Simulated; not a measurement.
# Ni2P2, PBE: a self-consistent calculation at fixed positions

Program: an electronic-structure code (development build), plane waves with its own PAW datasets. The cell is a known structure type with other elements put in, then strained and with its atoms displaced. It was generated, and needn't be a real material.

## Input

Lengths are in Å, energies in eV and positions fractional. Keys for the starting density, mixing and convergence are left out.

```yaml
crystal:
  lattice:
    - [1.728132, 3.065967, 0.028243]
    - [-1.699958, 3.049701, 0.008472]
    - [0.027538, 0.029523, 4.771833]
  atoms:
    - { symbol: Ni, position: [0.96773, 0.986061, 0.047823] }
    - { symbol: Ni, position: [0.935577, 0.070845, 0.502793] }
    - { symbol: P, position: [0.350774, 0.352371, 0.238849] }
    - { symbol: P, position: [0.68766, 0.641887, 0.664807] }
kpoints:
  mp_grid: { grid: [6, 6, 4], shift: [0.5, 0.5, 0.5] }
magnetization:
  spin_polarized: false
scf:
  occupations: { method: fermi_dirac }
  lower_state_search: "off"
hamiltonian:
  pseudopotentials: { kind: paw }
  xc: pbe
basis:
  ecutwfc: 420
```

## Result

- Free energy: -13190.5008 eV per cell, -3297.6252 eV per atom (its zero depends on the PAW datasets)
- Energy extrapolated to zero smearing: -13190.4697 eV per cell
- Valence electrons: 46
- k-points at the start of the run: 72
- Spin: not polarised

Electrons near each atom are the smooth valence density's integral over a sphere (radii in Å: Ni 1.38, P 1.39). The spheres may overlap, only waves up to 11 Å⁻¹ are summed, and the values aren't ionic charges.

| Atom | Electrons |
|---|---|
| Ni 1 | 18.30 |
| Ni 2 | 18.91 |
| P 3 | 5.24 |
| P 4 | 5.26 |

Long-wave Fourier components of the smooth valence density, as its integral over the cell times exp(-iG·r), in electrons:

| h k l | d, Å | Re | Im |
|---|---|---|---|
| 0 0 1 | 4.771 | -2.16 | -4.90 |
| 1 1 0 | 3.058 | 25.5 | 3.55 |
| 1 0 0 | 3.002 | 24.1 | 8.36 |
| 0 1 0 | 2.978 | 23.6 | -4.75 |
| 1 1 1 | 2.589 | 2.28 | 1.10 |
| 1 1 -1 | 2.560 | -3.85 | 8.07 |
| 1 0 1 | 2.559 | -0.75 | -6.31 |
| 0 1 -1 | 2.531 | 2.07 | 9.37 |
| 1 0 -1 | 2.523 | 1.41 | 0.01 |
| 0 1 1 | 2.522 | -0.20 | 2.51 |
| 0 0 2 | 2.386 | 20.5 | -8.24 |
| 1 1 2 | 1.892 | 19.3 | -3.91 |
| 1 0 2 | 1.882 | 18.6 | -0.12 |
| 1 1 -2 | 1.870 | 16.1 | 7.48 |

This state isn't known to be the ground state.
